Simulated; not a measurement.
# La3GaBr3, Hartree-Fock: a self-consistent calculation at fixed positions

Program: an electronic-structure code (development build), plane waves with its own PAW datasets. The cell is a known structure type with other elements put in, then strained and with its atoms displaced. It was generated, and needn't be a real material.

## Input

Lengths are in Å, energies in eV and positions fractional. Keys for the starting density, mixing and convergence are left out.

```yaml
crystal:
  lattice:
    - [6.083444, 0.081081, 0.017715]
    - [0.081081, 5.998399, 0.022714]
    - [0.017715, 0.022714, 6.043515]
  atoms:
    - { symbol: La, position: [0.505972, 0.513798, 0.994501] }
    - { symbol: La, position: [0.004199, 0.479874, 0.573826] }
    - { symbol: La, position: [0.488386, 0.021574, 0.493561] }
    - { symbol: Ga, position: [0.497928, 0.550655, 0.5052] }
    - { symbol: Br, position: [0.469803, 0.990772, 0.993913] }
    - { symbol: Br, position: [0.97881, 0.52451, 0.022901] }
    - { symbol: Br, position: [0.972692, 0.008812, 0.460099] }
kpoints:
  mp_grid: { grid: [2, 2, 2], shift: [0, 0, 0] }
magnetization:
  spin_polarized: false
scf:
  occupations: { method: gaussian, width: 0.0225 }
hamiltonian:
  pseudopotentials: { kind: paw }
  xc: hf
basis:
  ecutwfc: 420
```

## Result

The hybrid ran on the mesh above. Its free energy and density were then corrected to a 3×3×3 mesh, by adding the change that a PBE run showed between the two meshes.

- Free energy: -30523.5857 eV per cell, -4360.5122 eV per atom (its zero depends on the PAW datasets)
- Valence electrons: 67
- k-points at the start of the run: 8
- Spin: not polarised

Electrons near each atom are the smooth valence density's integral over a sphere (radii in Å: La 1.40, Ga 1.40, Br 1.40). The spheres may overlap, only waves up to 11 Å⁻¹ are summed, and the values aren't ionic charges.

| Atom | Electrons |
|---|---|
| La 1 | 8.10 |
| La 2 | 8.11 |
| La 3 | 8.08 |
| Ga 4 | 12.23 |
| Br 5 | 6.27 |
| Br 6 | 6.31 |
| Br 7 | 6.26 |

Long-wave Fourier components of the smooth valence density, as its integral over the cell times exp(-iG·r), in electrons:

| h k l | d, Å | Re | Im |
|---|---|---|---|
| 1 0 0 | 6.082 | -14.6 | -0.01 |
| 0 0 1 | 6.043 | -13.5 | 2.01 |
| 0 1 0 | 5.997 | -13.9 | 3.28 |
| 1 1 0 | 4.328 | -0.20 | -4.81 |
| 1 0 1 | 4.299 | 1.40 | 0.42 |
| 1 0 -1 | 4.275 | 0.75 | -0.49 |
| 0 1 1 | 4.273 | -0.46 | -4.07 |
| 0 1 -1 | 4.241 | -0.84 | 3.83 |
| 1 -1 0 | 4.214 | 0.10 | 2.67 |
| 1 1 1 | 3.535 | -5.65 | -0.81 |
| 1 1 -1 | 3.503 | -6.51 | 3.29 |
| 1 -1 -1 | 3.459 | -5.59 | -2.92 |
| 1 -1 1 | 3.454 | -6.26 | -7.00 |
| 2 0 0 | 3.041 | 29.5 | 3.26 |

This state isn't known to be the ground state.
